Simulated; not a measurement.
# Bi8Rh4, a composed functional: a self-consistent calculation at fixed positions

Program: an electronic-structure code (development build), plane waves with its own PAW datasets. The cell matches entry 2101560 of the Crystallography Open Database, at 0.969 times its volume per atom.

## Input

Lengths are in Å, energies in eV and positions fractional. Keys for the starting density, mixing and convergence are left out.

```yaml
crystal:
  lattice:
    - [6.67163727, 0.0, 0.0]
    - [-1.89270481, 6.6931373, 0.0]
    - [-1.30181522, -2.21940033, 6.50157632]
  atoms:
    - { symbol: Bi, position: [0.24723, 0.68827, 0.00784] }
    - { symbol: Bi, position: [0.75277, 0.31173, 0.99216] }
    - { symbol: Bi, position: [0.23212, 0.16575, 0.95263] }
    - { symbol: Bi, position: [0.76788, 0.83425, 0.04737] }
    - { symbol: Bi, position: [0.27644, 0.06318, 0.48397] }
    - { symbol: Bi, position: [0.72356, 0.93682, 0.51603] }
    - { symbol: Bi, position: [0.25658, 0.54572, 0.46177] }
    - { symbol: Bi, position: [0.74342, 0.45428, 0.53823] }
    - { symbol: Rh, position: [0.45646, 0.90388, 0.78148] }
    - { symbol: Rh, position: [0.54354, 0.09612, 0.21852] }
    - { symbol: Rh, position: [0.45738, 0.46189, 0.78452] }
    - { symbol: Rh, position: [0.54262, 0.53811, 0.21548] }
kpoints:
  mp_grid: { grid: [3, 3, 3], shift: [0.0, 0.0, 0.0] }
magnetization:
  spin_polarized: false
scf:
  occupations: { method: cold, width: 0.0583 }
  lower_state_search: "off"
hamiltonian:
  pseudopotentials: { kind: paw }
  xc: { exchange: { pbe: 0.57, rpw86: 0.43 }, correlation: pbe }
basis:
  ecutwfc: 420
```

## Result

- Free energy: -125155.0249 eV per cell, -10429.5854 eV per atom (its zero depends on the PAW datasets)
- Energy extrapolated to zero smearing: -125155.0252 eV per cell
- Valence electrons: 188
- k-points at the start of the run: 14
- Spin: not polarised

Electrons near each atom are the smooth valence density's integral over a sphere (radii in Å: Bi 1.40, Rh 1.40). The spheres may overlap, only waves up to 11 Å⁻¹ are summed, and the values aren't ionic charges.

| Atom | Electrons |
|---|---|
| Bi 1 | 12.92 |
| Bi 2 | 12.92 |
| Bi 3 | 12.91 |
| Bi 4 | 12.91 |
| Bi 5 | 12.87 |
| Bi 6 | 12.87 |
| Bi 7 | 12.91 |
| Bi 8 | 12.91 |
| Rh 9 | 16.43 |
| Rh 10 | 16.43 |
| Rh 11 | 16.44 |
| Rh 12 | 16.44 |

Long-wave Fourier components of the smooth valence density, as its integral over the cell times exp(-iG·r), in electrons:

| h k l | d, Å | Re | Im |
|---|---|---|---|
| 0 0 1 | 6.502 | 12.3 | 0.00 |
| 0 1 0 | 6.334 | -2.25 | 0.00 |
| 1 0 0 | 6.173 | -60.3 | 0.00 |
| 0 1 -1 | 5.514 | 3.17 | 0.00 |
| 1 -1 0 | 5.426 | 0.78 | 0.00 |
| 1 0 -1 | 5.255 | -16.7 | 0.00 |
| 1 -1 1 | 4.240 | -3.82 | 0.00 |
| 1 -1 -1 | 4.095 | 3.31 | 0.00 |
| 1 1 -1 | 3.995 | -4.97 | 0.00 |
| 1 0 1 | 3.966 | 8.07 | 0.00 |
| 0 1 1 | 3.945 | -0.66 | 0.00 |
| 1 1 0 | 3.825 | 4.15 | 0.00 |
| 0 1 -2 | 3.368 | -1.92 | 0.00 |
| 1 -2 0 | 3.305 | 8.57 | 0.00 |

This state isn't known to be the ground state.
